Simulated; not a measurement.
# Ge2ThRu2, PBE: a self-consistent calculation at fixed positions

Program: an electronic-structure code (development build), plane waves with its own PAW datasets. The cell is strained, with displaced atoms. It was generated, and needn't be a real material.

## Input

Lengths are in Å, energies in eV and positions fractional. Keys for the starting density, mixing and convergence are left out.

```yaml
crystal:
  lattice:
    - [0.088052, 4.211324, 0.153166]
    - [4.186566, 0.088052, 0.090986]
    - [2.031236, 1.971125, -5.023054]
  atoms:
    - { symbol: Ge, position: [0.373556, 0.356812, 0.252774] }
    - { symbol: Ge, position: [0.620418, 0.630723, 0.750531] }
    - { symbol: Th, position: [0.00858, 0.002805, 0.010153] }
    - { symbol: Ru, position: [0.753136, 0.253038, 0.489774] }
    - { symbol: Ru, position: [0.252322, 0.745632, 0.510069] }
kpoints:
  mp_grid: { grid: [5, 5, 4], shift: [0.0, 0.5, 0.5] }
magnetization:
  spin_polarized: false
scf:
  occupations: { method: fermi_dirac }
  lower_state_search: "off"
hamiltonian:
  pseudopotentials: { kind: paw }
  xc: pbe
basis:
  ecutwfc: 420
```

## Result

- Free energy: -33583.9852 eV per cell, -6716.7970 eV per atom (its zero depends on the PAW datasets)
- Energy extrapolated to zero smearing: -33583.9337 eV per cell
- Valence electrons: 72
- k-points at the start of the run: 50
- Spin: not polarised

Electrons near each atom are the smooth valence density's integral over a sphere (radii in Å: Ge 1.40, Th 1.40, Ru 1.40). The spheres may overlap, only waves up to 11 Å⁻¹ are summed, and the values aren't ionic charges.

| Atom | Electrons |
|---|---|
| Ge 1 | 13.55 |
| Ge 2 | 13.51 |
| Th 3 | 8.53 |
| Ru 4 | 15.40 |
| Ru 5 | 15.40 |

Long-wave Fourier components of the smooth valence density, as the integral over the cell of the density times exp(-iG·r), in electrons:

| h k l | d, Å | Re | Im |
|---|---|---|---|
| 0 0 1 | 5.132 | -19.0 | -0.52 |
| 1 0 0 | 3.986 | -9.75 | -0.64 |
| 0 1 0 | 3.928 | -9.00 | -0.68 |
| 0 1 1 | 3.819 | -11.7 | -0.95 |
| 1 0 1 | 3.796 | -8.06 | -0.83 |
| 1 1 1 | 3.024 | 3.66 | 0.65 |
| 1 -1 0 | 2.906 | 3.65 | -0.11 |
| 1 0 -1 | 2.748 | 14.9 | 0.43 |
| 0 1 -1 | 2.701 | 18.4 | 0.82 |
| 1 1 0 | 2.701 | 19.2 | -0.52 |
| 0 1 2 | 2.597 | 16.1 | -0.16 |
| 1 0 2 | 2.567 | 13.2 | -0.46 |
| 0 0 2 | 2.566 | 1.06 | 0.05 |
| 1 -1 -1 | 2.551 | 20.2 | -0.30 |

This state isn't known to be the ground state.
